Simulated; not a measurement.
# N8, HSE06: a self-consistent calculation at fixed positions

Program: an electronic-structure code (development build), plane waves with its own PAW datasets. The cell is strained, with displaced atoms. It was generated, and needn't be a real material.

## Input

Lengths are in Å, energies in eV and positions fractional. Keys for the starting density, mixing and convergence are left out.

```yaml
crystal:
  lattice:
    - [5.61686046, 0.03147649, -0.00591732]
    - [0.03147649, 5.64257213, -0.04951239]
    - [-0.00591732, -0.04951239, 5.65283002]
  atoms:
    - { symbol: "N", position: [0.04867574, 0.04693238, 0.05250065] }
    - { symbol: "N", position: [0.43437686, 0.95425817, 0.56447696] }
    - { symbol: "N", position: [0.55044238, 0.44654678, 0.94409878] }
    - { symbol: "N", position: [0.94381262, 0.5546523, 0.43344713] }
    - { symbol: "N", position: [0.9536196, 0.94555658, 0.93891309] }
    - { symbol: "N", position: [0.55014086, 0.07148102, 0.44571862] }
    - { symbol: "N", position: [0.44762114, 0.54686183, 0.04626672] }
    - { symbol: "N", position: [0.04592312, 0.45124124, 0.5573094] }
kpoints:
  mp_grid: { grid: [2, 2, 2], shift: [0, 0, 0] }
magnetization:
  spin_polarized: false
scf:
  occupations: { method: fermi_dirac }
hamiltonian:
  pseudopotentials: { kind: paw }
  xc: hse06
basis:
  ecutwfc: 420
```

## Result

The hybrid ran on the mesh above. Its free energy and density were then corrected to a 3×3×3 mesh, by adding the change that a PBE run showed between the two meshes.

- Free energy: -3068.7488 eV per cell, -383.5936 eV per atom (its zero depends on the PAW datasets)
- Valence electrons: 40
- k-points at the start of the run: 8
- Spin: not polarised

Electrons near each atom are the smooth valence density's integral over a sphere (radii in Å: N 1.02). The spheres may overlap, only waves up to 11 Å⁻¹ are summed, and the values aren't ionic charges.

| Atom | Electrons |
|---|---|
| N 1 | 5.91 |
| N 2 | 5.32 |
| N 3 | 6.01 |
| N 4 | 5.61 |
| N 5 | 5.91 |
| N 6 | 5.32 |
| N 7 | 6.01 |
| N 8 | 5.61 |

Long-wave Fourier components of the smooth valence density, as its integral over the cell times exp(-iG·r), in electrons:

| h k l | d, Å | Re | Im |
|---|---|---|---|
| 0 0 1 | 5.652 | 0.32 | 0.50 |
| 0 1 0 | 5.642 | -0.19 | -0.48 |
| 1 0 0 | 5.617 | 0.22 | -0.24 |
| 0 1 -1 | 4.028 | 0.13 | 0.05 |
| 1 1 0 | 4.003 | 0.65 | 0.39 |
| 1 0 -1 | 3.988 | -0.46 | 0.31 |
| 1 0 1 | 3.980 | 0.20 | -0.39 |
| 0 1 1 | 3.958 | -0.13 | 0.94 |
| 1 -1 0 | 3.958 | 0.19 | -1.64 |
| 1 1 -1 | 3.288 | 22.8 | -0.19 |
| 1 -1 1 | 3.259 | 22.9 | 0.97 |
| 1 1 1 | 3.245 | 23.1 | 0.40 |
| 1 -1 -1 | 3.226 | 23.1 | 0.63 |
| 0 0 2 | 2.826 | 18.2 | 0.51 |

This state isn't known to be the ground state.
